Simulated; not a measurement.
# HS2Cr, PBE with spin-orbit coupling: a self-consistent calculation at fixed positions

Program: an electronic-structure code (development build), plane waves with its own PAW datasets. The cell is a known structure type with other elements put in, at an estimated volume. It was generated, and needn't be a real material.

## Input

Lengths are in Å, energies in eV and positions fractional. Keys for the starting density, mixing and convergence are left out.

```yaml
crystal:
  lattice:
    - [3.197261, 0.0, 0.0]
    - [-1.59863, 2.768911, 0.0]
    - [-1.59863, 0.922967, 6.602976]
  atoms:
    - { symbol: H, position: [0.1667, 0.8333, 0.5001] }
    - { symbol: S, position: [0.39, 0.61, 0.17] }
    - { symbol: Cr, position: [0.0, 0.0, 0.0], spin: 3, spin_axis: [-0.23317, 0.13462, 0.96307] }
    - { symbol: S, position: [0.61, 0.39, 0.83] }
kpoints:
  mp_grid: { grid: [7, 7, 3], shift: [0.0, 0.0, 0.0] }
magnetization:
  noncollinear: true
  spin_orbit: true
scf:
  occupations: { method: fermi_dirac }
hamiltonian:
  pseudopotentials: { kind: paw_fr }
  xc: pbe
basis:
  ecutwfc: 420
```

## Result

- Free energy: -5196.0329 eV per cell, -1299.0082 eV per atom (its zero depends on the PAW datasets)
- Energy extrapolated to zero smearing: -5196.0007 eV per cell
- Valence electrons: 27
- k-points at the start of the run: 147
- Spin: spinor wavefunctions
- Total spin moment of the cell: about (-0.1, 0.1, 2.9) μB

Electrons near each atom are the smooth valence density's integral over a sphere (radii in Å: H 0.66, S 1.32, Cr 1.40). The spheres may overlap, only waves up to 11 Å⁻¹ are summed, and the values aren't ionic charges. The spin moments are the program's own, under a smooth weight round each atom that overlaps its neighbours', so an atom can show some of a neighbour's spin and they needn't add up to the total.

| Atom | Electrons | Spin moment (x, y, z), μB |
|---|---|---|
| H 1 | 0.44 | -0.01, 0.01, 0.64 |
| S 2 | 5.71 | -0.01, 0.01, 0.14 |
| Cr 3 | 14.76 | -0.12, 0.07, 1.86 |
| S 4 | 5.70 | -0.01, 0.01, 0.13 |

Long-wave Fourier components of the smooth valence density, as its integral over the cell times exp(-iG·r), in electrons:

| h k l | d, Å | Re | Im |
|---|---|---|---|
| 0 0 1 | 6.603 | 16.6 | 0.00 |
| 0 0 2 | 3.301 | 7.43 | -0.01 |
| 0 1 0 | 2.742 | 5.68 | 0.45 |
| 1 0 0 | 2.742 | 5.68 | -0.45 |
| 1 -1 -1 | 2.742 | 5.68 | 0.45 |
| 0 1 1 | 2.667 | 9.18 | -0.43 |
| 1 0 -1 | 2.667 | 9.18 | 0.43 |
| 1 -1 0 | 2.667 | 9.18 | -0.43 |
| 0 1 -1 | 2.417 | 4.65 | -0.39 |
| 1 0 1 | 2.417 | 4.65 | 0.39 |
| 1 -1 -2 | 2.417 | 4.65 | -0.39 |
| 1 0 -2 | 2.269 | 10.3 | -0.34 |
| 1 -1 1 | 2.269 | 10.3 | 0.34 |
| 0 1 2 | 2.269 | 10.3 | 0.34 |

A later search on this cell and these settings reached a state 1.4 meV per atom lower, so the state above isn't the ground state.
